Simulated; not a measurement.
# KRh2P2, PBE: a self-consistent calculation at fixed positions

Program: an electronic-structure code (development build), plane waves with its own PAW datasets. The cell matches entry 7222913 of the Crystallography Open Database, at 0.979 times its volume per atom.

## Input

Lengths are in Å, energies in eV and positions fractional. Keys for the starting density, mixing and convergence are left out.

```yaml
crystal:
  lattice:
    - [0.0, 3.856175, 0.0]
    - [3.856175, 0.0, 0.0]
    - [1.928088, 1.928088, -6.446485]
  atoms:
    - { symbol: K, position: [0.0, 0.0, 0.0] }
    - { symbol: Rh, position: [0.75, 0.25, 0.5] }
    - { symbol: Rh, position: [0.25, 0.75, 0.5] }
    - { symbol: P, position: [0.36, 0.36, 0.28] }
    - { symbol: P, position: [0.64, 0.64, 0.72] }
kpoints:
  mp_grid: { grid: [5, 5, 3], shift: [0.5, 0.5, 0.5] }
magnetization:
  spin_polarized: false
scf:
  occupations: { method: fermi_dirac }
  lower_state_search: "off"
hamiltonian:
  pseudopotentials: { kind: paw }
  xc: pbe
basis:
  ecutwfc: 420
```

## Result

- Free energy: -15858.4426 eV per cell, -3171.6885 eV per atom (its zero depends on the PAW datasets)
- Energy extrapolated to zero smearing: -15858.4183 eV per cell
- Valence electrons: 53
- k-points at the start of the run: 24
- Spin: not polarised

Electrons near each atom are the smooth valence density's integral over a sphere (radii in Å: K 1.40, Rh 1.40, P 1.39). The spheres may overlap, only waves up to 11 Å⁻¹ are summed, and the values aren't ionic charges.

| Atom | Electrons |
|---|---|
| K 1 | 7.88 |
| Rh 2 | 16.52 |
| Rh 3 | 16.52 |
| P 4 | 4.78 |
| P 5 | 4.78 |

Long-wave Fourier components of the smooth valence density, as its integral over the cell times exp(-iG·r), in electrons:

| h k l | d, Å | Re | Im |
|---|---|---|---|
| 0 0 1 | 6.447 | -24.3 | 0.00 |
| 0 1 0 | 3.695 | 2.68 | 0.00 |
| 0 1 1 | 3.695 | 2.68 | 0.00 |
| 1 0 0 | 3.695 | 2.68 | 0.00 |
| 1 0 1 | 3.695 | 2.68 | 0.00 |
| 0 0 2 | 3.223 | 24.1 | 0.00 |
| 0 1 2 | 2.870 | 7.53 | 0.00 |
| 0 1 -1 | 2.870 | 7.53 | 0.00 |
| 1 0 2 | 2.870 | 7.53 | 0.00 |
| 1 0 -1 | 2.870 | 7.53 | 0.00 |
| 1 1 1 | 2.727 | -12.2 | 0.00 |
| 1 -1 0 | 2.727 | -12.2 | 0.00 |
| 1 1 0 | 2.511 | 21.8 | 0.00 |
| 1 -1 1 | 2.511 | 21.8 | 0.00 |

This state isn't known to be the ground state.
